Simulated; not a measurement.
# F2Sr2Se2Cu2Au, PBE +U: a self-consistent calculation at fixed positions

Program: an electronic-structure code (development build), plane waves with its own PAW datasets. The cell is a crystal's, with a point defect. It was generated, and needn't be a real material.

## Input

Lengths are in Å, energies in eV and positions fractional. Keys for the starting density, mixing and convergence are left out.

```yaml
crystal:
  lattice:
    - [4.351898, -0.04532, 0.059361]
    - [-0.04532, 4.320338, 0.012827]
    - [0.129182, 0.027915, 9.266326]
  atoms:
    - { symbol: F, position: [0.248664, 0.746344, 0.498579] }
    - { symbol: F, position: [0.753505, 0.25697, 0.501955] }
    - { symbol: Sr, position: [0.247889, 0.250708, 0.154799] }
    - { symbol: Sr, position: [0.748, 0.75164, 0.839591] }
    - { symbol: Se, position: [0.249014, 0.250442, 0.669178] }
    - { symbol: Se, position: [0.743314, 0.75761, 0.327922] }
    - { symbol: Cu, position: [0.258529, 0.749368, 0.997869] }
    - { symbol: Cu, position: [0.750832, 0.253325, 0.001094] }
    - { symbol: Au, position: [0.100352, 0.445231, 0.472319] }
kpoints:
  mp_grid: { grid: [4, 4, 2], shift: [0.5, 0.0, 0.5] }
magnetization:
  spin_polarized: true
scf:
  occupations: { method: fermi_dirac, width: 0.0555 }
hamiltonian:
  pseudopotentials: { kind: paw }
  xc: pbe
  hubbard:
    projectors: all-electron-ortho-atomic
    sites: [{ species: Cu, l: d, u_eff: 5.18 }]
basis:
  ecutwfc: 420
```

## Result

- Free energy: -46027.6347 eV per cell, -5114.1816 eV per atom (its zero depends on the PAW datasets)
- Energy extrapolated to zero smearing: -46027.6035 eV per cell
- Valence electrons: 123
- k-points at the start of the run: 16
- Spin: collinear, with every site's spin moment under 0.01 μB

Electrons near each atom are the smooth valence density's integral over a sphere (radii in Å: F 0.96, Sr 1.40, Se 1.40, Cu 1.40, Au 1.40). The spheres may overlap, only waves up to 11 Å⁻¹ are summed, and the values aren't ionic charges.

| Atom | Electrons |
|---|---|
| F 1 | 7.55 |
| F 2 | 6.93 |
| Sr 3 | 8.26 |
| Sr 4 | 8.21 |
| Se 5 | 15.43 |
| Se 6 | 14.97 |
| Cu 7 | 18.59 |
| Cu 8 | 18.58 |
| Au 9 | 20.90 |

Long-wave Fourier components of the smooth valence density, as its integral over the cell times exp(-iG·r), in electrons:

| h k l | d, Å | Re | Im |
|---|---|---|---|
| 0 0 1 | 9.264 | 0.81 | -2.93 |
| 0 0 2 | 4.632 | 40.4 | 4.88 |
| 1 0 0 | 4.350 | 10.8 | -8.60 |
| 0 1 0 | 4.320 | -14.0 | -5.11 |
| 1 0 1 | 3.980 | -0.94 | 6.60 |
| 0 1 1 | 3.925 | 23.7 | 6.60 |
| 0 1 -1 | 3.905 | 1.47 | 3.01 |
| 1 0 -1 | 3.896 | -22.6 | 9.66 |
| 1 0 2 | 3.216 | -16.1 | -4.60 |
| 0 1 2 | 3.169 | -38.9 | -7.92 |
| 0 1 -2 | 3.149 | 15.7 | -1.12 |
| 1 0 -2 | 3.128 | 33.0 | -9.93 |
| 1 -1 0 | 3.098 | -15.4 | 11.7 |
| 0 0 3 | 3.088 | 21.2 | -5.46 |

This state isn't known to be the ground state.
